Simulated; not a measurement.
# Sn4Re10Si2, r2SCAN: a self-consistent calculation at fixed positions

Program: an electronic-structure code (development build), plane waves with its own PAW datasets. The cell is a known structure type with other elements put in, at an estimated volume. It was generated, and needn't be a real material.

## Input

Lengths are in Å, energies in eV and positions fractional. Keys for the starting density, mixing and convergence are left out.

```yaml
crystal:
  lattice:
    - [0.0, 0.0, 4.997171]
    - [5.126039, -5.126039, 2.498585]
    - [5.126039, 5.126039, -2.498585]
  atoms:
    - { symbol: Sn, position: [0.6683, 0.5, 0.8366] }
    - { symbol: Sn, position: [0.1683, 0.1634, 0.5] }
    - { symbol: Sn, position: [0.3317, 0.5, 0.1634] }
    - { symbol: Sn, position: [0.8317, 0.8366, 0.5] }
    - { symbol: Re, position: [0.21346, 0.85692, 0.28384] }
    - { symbol: Re, position: [0.07038, 0.71616, 0.85692] }
    - { symbol: Re, position: [0.78654, 0.14308, 0.71616] }
    - { symbol: Re, position: [0.92962, 0.28384, 0.14308] }
    - { symbol: Re, position: [0.28654, 0.28384, 0.85692] }
    - { symbol: Re, position: [0.42962, 0.85692, 0.71616] }
    - { symbol: Re, position: [0.71346, 0.71616, 0.14308] }
    - { symbol: Re, position: [0.57038, 0.14308, 0.28384] }
    - { symbol: Re, position: [0.75, 0.5, 0.5] }
    - { symbol: Re, position: [0.25, 0.5, 0.5] }
    - { symbol: Si, position: [0.25, 0.0, 0.0] }
    - { symbol: Si, position: [0.75, 0.0, 0.0] }
kpoints:
  mp_grid: { grid: [4, 3, 3], shift: [0.5, 0.5, 0.5] }
magnetization:
  spin_polarized: false
scf:
  occupations: { method: fermi_dirac }
  lower_state_search: "off"
hamiltonian:
  pseudopotentials: { kind: paw }
  xc: r2scan
basis:
  ecutwfc: 500
```

## Result

- Free energy: -134231.5193 eV per cell, -8389.4700 eV per atom (its zero depends on the PAW datasets)
- Energy extrapolated to zero smearing: -134231.2561 eV per cell
- Valence electrons: 214
- k-points at the start of the run: 12
- Spin: not polarised

Electrons near each atom are the smooth valence density's integral over a sphere (radii in Å: Sn 1.40, Re 1.40, Si 1.40). The spheres may overlap, only waves up to 11 Å⁻¹ are summed, and the values aren't ionic charges.

| Atom | Electrons |
|---|---|
| Sn 1 | 12.67 |
| Sn 2 | 12.67 |
| Sn 3 | 12.67 |
| Sn 4 | 12.67 |
| Re 5 | 13.61 |
| Re 6 | 13.61 |
| Re 7 | 13.61 |
| Re 8 | 13.61 |
| Re 9 | 13.61 |
| Re 10 | 13.61 |
| Re 11 | 13.61 |
| Re 12 | 13.61 |
| Re 13 | 13.80 |
| Re 14 | 13.80 |
| Si 15 | 3.99 |
| Si 16 | 3.99 |

Long-wave Fourier components of the smooth valence density, as its integral over the cell times exp(-iG·r), in electrons:

| h k l | d, Å | Re | Im |
|---|---|---|---|
| 0 0 1 | 7.249 | -10.4 | 0.00 |
| 0 1 0 | 7.249 | -10.4 | 0.00 |
| 0 1 1 | 5.126 | -6.81 | 0.00 |
| 0 1 -1 | 5.126 | -6.81 | 0.00 |
| 0 0 2 | 3.625 | -11.5 | 0.00 |
| 0 2 0 | 3.625 | -11.5 | 0.00 |
| 1 0 1 | 3.378 | -5.84 | 0.00 |
| 1 0 -2 | 3.378 | 5.84 | 0.00 |
| 1 1 1 | 3.378 | 5.84 | 0.00 |
| 1 2 0 | 3.378 | -5.84 | 0.00 |
| 1 -1 0 | 3.378 | 5.84 | 0.00 |
| 1 -1 -1 | 3.378 | -5.84 | 0.00 |
| 1 1 -2 | 3.378 | -5.84 | 0.00 |
| 1 2 -1 | 3.378 | 5.84 | 0.00 |

This state isn't known to be the ground state.
